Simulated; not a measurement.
# Mn2Pb4, r2SCAN with spin-orbit coupling: a self-consistent calculation at fixed positions

Program: an electronic-structure code (development build), plane waves with its own PAW datasets. The cell is a known structure type with other elements put in, then strained and with its atoms displaced. It was generated, and needn't be a real material.

## Input

Lengths are in Å, energies in eV and positions fractional. Keys for the starting density, mixing and convergence are left out.

```yaml
crystal:
  lattice:
    - [6.334318, 0.038553, 0.00016]
    - [0.038553, 6.482331, 0.050261]
    - [0.000109, 0.034142, 4.320584]
  atoms:
    - { symbol: Mn, position: [0.997001, 0.990325, 0.993506], spin: 4.5, spin_axis: [3.0e-05, 0.0079, 0.99997] }
    - { symbol: Mn, position: [0.498464, 0.500369, 0.513138], spin: -4.5, spin_axis: [3.0e-05, 0.0079, 0.99997] }
    - { symbol: Pb, position: [0.308421, 0.288035, 0.988318] }
    - { symbol: Pb, position: [0.180595, 0.811028, 0.502678] }
    - { symbol: Pb, position: [0.710612, 0.697825, 0.990526] }
    - { symbol: Pb, position: [0.818186, 0.193851, 0.509082] }
kpoints:
  mp_grid: { grid: [3, 3, 4], shift: [0.5, 0.0, 0.0] }
magnetization:
  noncollinear: true
  spin_orbit: true
scf:
  occupations: { method: gaussian, width: 0.047 }
hamiltonian:
  pseudopotentials: { kind: paw_fr }
  xc: r2scan
basis:
  ecutwfc: 500
```

## Result

- Free energy: -55353.7505 eV per cell, -9225.6251 eV per atom (its zero depends on the PAW datasets)
- Energy extrapolated to zero smearing: -55353.7495 eV per cell
- Valence electrons: 86
- k-points at the start of the run: 36
- Spin: spinor wavefunctions
- Total spin moment of the cell: about (0.0, 0.0, -0.5) μB

Electrons near each atom are the smooth valence density's integral over a sphere (radii in Å: Mn 1.40, Pb 1.40). The spheres may overlap, only waves up to 11 Å⁻¹ are summed, and the values aren't ionic charges. The spin moments are the program's own, under a smooth weight round each atom that overlaps its neighbours', so an atom can show some of a neighbour's spin and they needn't add up to the total.

| Atom | Electrons | Spin moment (x, y, z), μB |
|---|---|---|
| Mn 1 | 14.29 | 0.00, 0.03, 3.39 |
| Mn 2 | 14.05 | 0.00, -0.03, -3.70 |
| Pb 3 | 12.06 | 0.00, 0.00, 0.06 |
| Pb 4 | 12.11 | 0.00, 0.00, -0.07 |
| Pb 5 | 12.09 | 0.00, 0.00, 0.06 |
| Pb 6 | 12.09 | 0.00, 0.00, -0.07 |

Long-wave Fourier components of the smooth valence density, as its integral over the cell times exp(-iG·r), in electrons:

| h k l | d, Å | Re | Im |
|---|---|---|---|
| 0 1 0 | 6.481 | 1.93 | 0.44 |
| 1 0 0 | 6.334 | 2.82 | 0.59 |
| 1 1 0 | 4.558 | 28.5 | 1.12 |
| 1 -1 0 | 4.503 | 31.1 | -2.81 |
| 0 0 1 | 4.320 | 0.05 | 3.60 |
| 0 1 1 | 3.621 | 11.9 | -0.01 |
| 1 0 -1 | 3.569 | 10.3 | 1.19 |
| 0 1 -1 | 3.569 | 11.0 | 1.12 |
| 1 0 1 | 3.569 | 9.81 | 0.07 |
| 0 2 0 | 3.241 | -4.10 | 0.43 |
| 2 0 0 | 3.167 | -1.82 | 2.07 |
| 1 1 1 | 3.153 | -28.7 | 2.20 |
| 1 -1 -1 | 3.135 | 26.5 | -3.94 |
| 1 1 -1 | 3.118 | -28.2 | 0.09 |

This state isn't known to be the ground state.
